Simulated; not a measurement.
# Cl4Ag, a composed functional: a self-consistent calculation at fixed positions

Program: an electronic-structure code (development build), plane waves with its own PAW datasets. The cell is a known structure type with other elements put in, then strained and with its atoms displaced. It was generated, and needn't be a real material.

## Input

Lengths are in Å, energies in eV and positions fractional. Keys for the starting density, mixing and convergence are left out.

```yaml
crystal:
  lattice:
    - [3.957032, 4.120971, 0.036753]
    - [3.971539, -4.134786, -0.003167]
    - [-0.015079, -0.017069, -3.494153]
  atoms:
    - { symbol: Cl, position: [0.190788, 0.803807, 0.495681] }
    - { symbol: Cl, position: [0.818722, 0.187082, 0.545638] }
    - { symbol: Ag, position: [0.001143, 0.024527, 0.029917] }
    - { symbol: Cl, position: [0.312355, 0.296896, 0.975538] }
    - { symbol: Cl, position: [0.705577, 0.725552, 0.986971] }
kpoints:
  mp_grid: { grid: [3, 3, 5], shift: [0.5, 0.0, 0.0] }
magnetization:
  spin_polarized: false
scf:
  occupations: { method: fermi_dirac }
  lower_state_search: "off"
hamiltonian:
  pseudopotentials: { kind: paw }
  xc: { exchange: r2scan, correlation: pbesol }
basis:
  ecutwfc: 500
```

## Result

- Free energy: -11958.4198 eV per cell, -2391.6840 eV per atom (its zero depends on the PAW datasets)
- Energy extrapolated to zero smearing: -11958.3472 eV per cell
- Valence electrons: 47
- k-points at the start of the run: 23
- Spin: not polarised

Electrons near each atom are the smooth valence density's integral over a sphere (radii in Å: Cl 1.28, Ag 1.40). The spheres may overlap, only waves up to 11 Å⁻¹ are summed, and the values aren't ionic charges.

| Atom | Electrons |
|---|---|
| Cl 1 | 6.17 |
| Cl 2 | 6.32 |
| Ag 3 | 18.42 |
| Cl 4 | 6.13 |
| Cl 5 | 6.12 |

Long-wave Fourier components of the smooth valence density, as its integral over the cell times exp(-iG·r), in electrons:

| h k l | d, Å | Re | Im |
|---|---|---|---|
| 0 1 0 | 5.729 | 17.9 | -2.20 |
| 1 0 0 | 5.708 | 17.2 | -0.06 |
| 1 -1 0 | 4.128 | 17.4 | 2.70 |
| 1 1 0 | 3.964 | 15.5 | -1.34 |
| 0 0 1 | 3.494 | 13.4 | -0.53 |
| 1 0 -1 | 2.997 | 8.17 | 2.44 |
| 0 1 1 | 2.984 | 9.05 | -4.03 |
| 0 1 -1 | 2.982 | 7.28 | 0.17 |
| 1 0 1 | 2.963 | 6.56 | -1.93 |
| 0 2 0 | 2.864 | 1.00 | -3.10 |
| 2 0 0 | 2.854 | 2.62 | 0.71 |
| 1 -1 -1 | 2.680 | 21.1 | 3.54 |
| 1 -1 1 | 2.654 | 20.2 | -0.38 |
| 1 1 -1 | 2.632 | 1.19 | 0.76 |

This state isn't known to be the ground state.
